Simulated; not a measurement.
# Cu2O4Ga2, r2SCAN +U: a self-consistent calculation at fixed positions

Program: an electronic-structure code (development build), plane waves with its own PAW datasets. The cell is a slab in vacuum. It was generated, and needn't be a real material.

## Input

Lengths are in Å, energies in eV and positions fractional. Keys for the starting density, mixing and convergence are left out.

```yaml
crystal:
  lattice:
    - [2.978606, 0.0, 0.0]
    - [1.433286, 2.67251, 0.0]
    - [0.0, 0.0, 25.97362437]
  atoms:
    - { symbol: Cu, position: [0.324843, 0.335172, 0.53923025], spin: 1.0 }
    - { symbol: Cu, position: [0.675031, 0.689823, 0.32725506], spin: 1.0 }
    - { symbol: O, position: [0.290406, 0.304127, 0.47167697] }
    - { symbol: O, position: [0.54557, 0.714232, 0.67274494] }
    - { symbol: O, position: [0.20876, 0.385641, 0.60390111] }
    - { symbol: O, position: [0.53595, 0.723424, 0.39614667] }
    - { symbol: Ga, position: [0.978617, 0.011218, 0.43110693] }
    - { symbol: Ga, position: [0.919198, 0.070626, 0.63414527] }
kpoints:
  mp_grid: { grid: [7, 7, 1], shift: [0.0, 0.0, 0.0] }
magnetization:
  spin_polarized: true
scf:
  occupations: { method: fermi_dirac, width: 0.0189 }
hamiltonian:
  pseudopotentials: { kind: paw }
  xc: r2scan
  hubbard:
    projectors: all-electron-ortho-atomic
    sites: [{ species: Cu, l: d, u_eff: 1.4 }]
efield:
  axis: 3
  dipole_correction: true
  amplitude: -0.087
basis:
  ecutwfc: 500
```

## Result

- Free energy: -23113.9785 eV per cell, -2889.2473 eV per atom (its zero depends on the PAW datasets)
- Energy extrapolated to zero smearing: -23113.9772 eV per cell
- Valence electrons: 88
- k-points at the start of the run: 25
- Spin: collinear
- Total spin moment of the cell: about 0.8 μB

Electrons near each atom are the smooth valence density's integral over a sphere (radii in Å: Cu 1.40, O 0.95, Ga 1.40). The spheres may overlap, only waves up to 11 Å⁻¹ are summed, and the values aren't ionic charges. The spin moments are the program's own, from other spheres that don't overlap.

| Atom | Electrons | Spin moment, μB |
|---|---|---|
| Cu 1 | 19.63 | 0.05 |
| Cu 2 | 18.51 | 0.07 |
| O 3 | 5.83 | 0.01 |
| O 4 | 5.63 | 0.36 |
| O 5 | 5.97 | 0.06 |
| O 6 | 5.89 | 0.03 |
| Ga 7 | 13.14 | 0.00 |
| Ga 8 | 13.28 | 0.00 |

Long-wave Fourier components of the smooth valence density, as its integral over the cell times exp(-iG·r), in electrons:

| h k l | d, Å | Re | Im |
|---|---|---|---|
| 0 0 1 | 25.974 | -65.6 | -3.63 |
| 0 0 2 | 12.987 | 17.9 | 0.83 |
| 0 0 3 | 8.658 | 16.5 | 5.97 |
| 0 0 4 | 6.493 | -17.3 | -8.12 |
| 0 0 5 | 5.195 | -1.67 | 1.80 |
| 0 0 6 | 4.329 | 12.3 | 6.03 |
| 0 0 7 | 3.711 | -2.36 | -4.42 |
| 0 0 8 | 3.247 | -15.7 | -9.29 |
| 0 0 9 | 2.886 | 22.5 | 25.0 |
| 0 1 0 | 2.672 | -2.16 | -1.81 |
| 0 1 1 | 2.659 | 17.8 | 12.2 |
| 0 1 -1 | 2.659 | -15.3 | 6.43 |
| 1 0 0 | 2.625 | -4.65 | -0.70 |
| 0 1 2 | 2.618 | -21.5 | -22.3 |

This state isn't known to be the ground state.
